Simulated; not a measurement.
# P2Ba3O8, PBE: a self-consistent calculation at fixed positions

Program: an electronic-structure code (development build), plane waves with its own PAW datasets. The cell matches entry 1544726 of the Crystallography Open Database, at 1.017 times its volume per atom.

## Input

Lengths are in Å, energies in eV and positions fractional. Keys for the starting density, mixing and convergence are left out.

```yaml
crystal:
  lattice:
    - [5.635532, 0.0, 0.0]
    - [-2.817766, 4.880521, 0.0]
    - [-2.817766, 1.62684, 7.039639]
  atoms:
    - { symbol: P, position: [0.4075, 0.5925, 0.2225] }
    - { symbol: P, position: [0.5925, 0.4075, 0.7775] }
    - { symbol: Ba, position: [0.0, 0.0, 0.0] }
    - { symbol: Ba, position: [0.2086, 0.7914, 0.6258] }
    - { symbol: Ba, position: [0.7914, 0.2086, 0.3742] }
    - { symbol: O, position: [0.3341, 0.6659, 0.0023] }
    - { symbol: O, position: [0.6659, 0.3341, 0.9977] }
    - { symbol: O, position: [0.2822, 0.7178, 0.2972] }
    - { symbol: O, position: [0.2822, 0.2672, 0.2972] }
    - { symbol: O, position: [0.7328, 0.7178, 0.2972] }
    - { symbol: O, position: [0.7178, 0.2822, 0.7028] }
    - { symbol: O, position: [0.2672, 0.2822, 0.7028] }
    - { symbol: O, position: [0.7178, 0.7328, 0.7028] }
kpoints:
  mp_grid: { grid: [4, 4, 3], shift: [0.5, 0.5, 0.5] }
magnetization:
  spin_polarized: false
scf:
  occupations: { method: fermi_dirac }
  lower_state_search: "off"
hamiltonian:
  pseudopotentials: { kind: paw }
  xc: pbe
basis:
  ecutwfc: 420
```

## Result

- Free energy: -23917.0533 eV per cell, -1839.7733 eV per atom (its zero depends on the PAW datasets)
- Energy extrapolated to zero smearing: -23917.0533 eV per cell
- Valence electrons: 88
- k-points at the start of the run: 16
- Spin: not polarised

Electrons near each atom are the smooth valence density's integral over a sphere (radii in Å: P 1.39, Ba 1.40, O 0.95). The spheres may overlap, only waves up to 11 Å⁻¹ are summed, and the values aren't ionic charges.

| Atom | Electrons |
|---|---|
| P 1 | 9.52 |
| P 2 | 9.52 |
| Ba 3 | 7.36 |
| Ba 4 | 7.37 |
| Ba 5 | 7.37 |
| O 6 | 5.86 |
| O 7 | 5.86 |
| O 8 | 5.88 |
| O 9 | 5.88 |
| O 10 | 5.88 |
| O 11 | 5.88 |
| O 12 | 5.88 |
| O 13 | 5.88 |

Long-wave Fourier components of the smooth valence density, as its integral over the cell times exp(-iG·r), in electrons:

| h k l | d, Å | Re | Im |
|---|---|---|---|
| 0 0 1 | 7.040 | -0.36 | 0.00 |
| 0 1 0 | 4.755 | -6.79 | 0.00 |
| 1 0 0 | 4.755 | -6.79 | 0.00 |
| 1 -1 -1 | 4.755 | -6.79 | 0.00 |
| 0 1 1 | 4.430 | 4.25 | 0.00 |
| 1 0 -1 | 4.430 | 4.25 | 0.00 |
| 1 -1 0 | 4.430 | 4.25 | 0.00 |
| 0 1 -1 | 3.584 | -6.61 | 0.00 |
| 1 0 1 | 3.584 | -6.61 | 0.00 |
| 1 -1 -2 | 3.584 | -6.61 | 0.00 |
| 0 0 2 | 3.520 | -14.2 | 0.00 |
| 0 1 2 | 3.194 | 8.93 | 0.00 |
| 1 0 -2 | 3.194 | 8.93 | 0.00 |
| 1 -1 1 | 3.194 | 8.93 | 0.00 |

This state isn't known to be the ground state.
